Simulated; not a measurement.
# Si2S2Zr2, r2SCAN: a self-consistent calculation at fixed positions

Program: an electronic-structure code (development build), plane waves with its own PAW datasets. The cell is a known structure type with other elements put in, at an estimated volume. It was generated, and needn't be a real material.

## Input

Lengths are in Å, energies in eV and positions fractional. Keys for the starting density, mixing and convergence are left out.

```yaml
crystal:
  lattice:
    - [3.486212, 0.0, 0.0]
    - [0.0, 3.486212, 0.0]
    - [0.0, 0.0, 8.042144]
  atoms:
    - { symbol: Si, position: [0.0, 0.0, 0.0] }
    - { symbol: Si, position: [0.5, 0.5, 0.0] }
    - { symbol: S, position: [0.5, 0.0, 0.6219] }
    - { symbol: S, position: [0.0, 0.5, 0.3781] }
    - { symbol: Zr, position: [0.5, 0.0, 0.2574] }
    - { symbol: Zr, position: [0.0, 0.5, 0.7426] }
kpoints:
  mp_grid: { grid: [5, 5, 3], shift: [0.5, 0.5, 0.5] }
magnetization:
  spin_polarized: false
scf:
  occupations: { method: fermi_dirac, width: 0.0878 }
  lower_state_search: "off"
hamiltonian:
  pseudopotentials: { kind: paw }
  xc: r2scan
basis:
  ecutwfc: 500
```

## Result

- Free energy: -11487.6876 eV per cell, -1914.6146 eV per atom (its zero depends on the PAW datasets)
- Energy extrapolated to zero smearing: -11487.6734 eV per cell
- Valence electrons: 44
- k-points at the start of the run: 12
- Spin: not polarised

Electrons near each atom are the smooth valence density's integral over a sphere (radii in Å: Si 1.40, S 1.32, Zr 1.40). The spheres may overlap, only waves up to 11 Å⁻¹ are summed, and the values aren't ionic charges.

| Atom | Electrons |
|---|---|
| Si 1 | 3.84 |
| Si 2 | 3.84 |
| S 3 | 5.51 |
| S 4 | 5.51 |
| Zr 5 | 10.17 |
| Zr 6 | 10.17 |

Long-wave Fourier components of the smooth valence density, as its integral over the cell times exp(-iG·r), in electrons:

| h k l | d, Å | Re | Im |
|---|---|---|---|
| 0 0 1 | 8.042 | -1.93 | 0.00 |
| 0 0 2 | 4.021 | -11.3 | 0.00 |
| 0 1 1 | 3.199 | 0.00 | -8.61 |
| 0 1 -1 | 3.199 | 0.00 | 8.61 |
| 1 0 1 | 3.199 | 0.00 | 8.61 |
| 1 0 -1 | 3.199 | 0.00 | -8.61 |
| 0 0 3 | 2.681 | 5.51 | 0.00 |
| 0 1 2 | 2.634 | 0.00 | -3.32 |
| 0 1 -2 | 2.634 | 0.00 | 3.32 |
| 1 0 2 | 2.634 | 0.00 | 3.32 |
| 1 0 -2 | 2.634 | 0.00 | -3.32 |
| 1 1 0 | 2.465 | -11.5 | 0.00 |
| 1 -1 0 | 2.465 | -11.5 | 0.00 |
| 1 1 1 | 2.357 | 3.39 | 0.00 |

This state isn't known to be the ground state.
